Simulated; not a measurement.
# CsCrP2S7, PBEsol: a self-consistent calculation at fixed positions

Program: an electronic-structure code (development build), plane waves with its own PAW datasets. The cell is strained, with displaced atoms. It was generated, and needn't be a real material.

## Input

Lengths are in Å, energies in eV and positions fractional. Keys for the starting density, mixing and convergence are left out.

```yaml
crystal:
  lattice:
    - [4.237168, 4.712079, 0.000118]
    - [4.238025, -4.71285, -0.00577]
    - [0.882363, -0.004207, -6.602726]
  atoms:
    - { symbol: Cs, position: [0.880668, 0.091537, 0.015367] }
    - { symbol: Cr, position: [0.473247, 0.526045, 0.488801] }
    - { symbol: P, position: [0.944177, 0.646052, 0.550591] }
    - { symbol: P, position: [0.320963, 0.078731, 0.429484] }
    - { symbol: S, position: [0.683991, 0.640247, 0.794473] }
    - { symbol: S, position: [0.38591, 0.332895, 0.244027] }
    - { symbol: S, position: [0.873884, 0.554921, 0.308334] }
    - { symbol: S, position: [0.505263, 0.160892, 0.658733] }
    - { symbol: S, position: [0.187342, 0.538671, 0.685827] }
    - { symbol: S, position: [0.434546, 0.811174, 0.291204] }
    - { symbol: S, position: [0.034923, 0.991346, 0.496443] }
kpoints:
  mp_grid: { grid: [3, 3, 3], shift: [0.0, 0.0, 0.5] }
magnetization:
  spin_polarized: false
scf:
  occupations: { method: gaussian, width: 0.0721 }
  lower_state_search: "off"
hamiltonian:
  pseudopotentials: { kind: paw }
  xc: pbesol
basis:
  ecutwfc: 420
```

## Result

- Free energy: -16612.4923 eV per cell, -1510.2266 eV per atom (its zero depends on the PAW datasets)
- Energy extrapolated to zero smearing: -16612.4749 eV per cell
- Valence electrons: 75
- k-points at the start of the run: 14
- Spin: not polarised

Electrons near each atom are the smooth valence density's integral over a sphere (radii in Å: Cs 1.40, Cr 1.40, P 1.39, S 1.32). The spheres may overlap, only waves up to 11 Å⁻¹ are summed, and the values aren't ionic charges.

| Atom | Electrons |
|---|---|
| Cs 1 | 6.68 |
| Cr 2 | 13.82 |
| P 3 | 5.70 |
| P 4 | 6.05 |
| S 5 | 5.21 |
| S 6 | 5.66 |
| S 7 | 5.63 |
| S 8 | 5.38 |
| S 9 | 5.59 |
| S 10 | 5.45 |
| S 11 | 5.79 |

Long-wave Fourier components of the smooth valence density, as its integral over the cell times exp(-iG·r), in electrons:

| h k l | d, Å | Re | Im |
|---|---|---|---|
| 0 0 1 | 6.602 | -24.4 | -2.97 |
| 0 1 0 | 6.271 | -11.3 | 2.66 |
| 1 0 0 | 6.271 | -10.6 | -2.33 |
| 0 1 1 | 4.793 | 10.7 | -7.06 |
| 1 0 1 | 4.788 | 7.53 | 12.3 |
| 1 -1 0 | 4.713 | 13.9 | -1.68 |
| 1 0 -1 | 4.338 | 13.5 | 7.18 |
| 0 1 -1 | 4.335 | 12.3 | -3.37 |
| 1 1 0 | 4.200 | 6.53 | 2.15 |
| 1 -1 -1 | 3.838 | -6.99 | 7.96 |
| 1 -1 1 | 3.833 | -8.31 | 5.94 |
| 1 1 1 | 3.779 | -9.33 | -1.99 |
| 1 1 -1 | 3.348 | -0.46 | 0.06 |
| 0 0 2 | 3.301 | 5.35 | 1.35 |

This state isn't known to be the ground state.
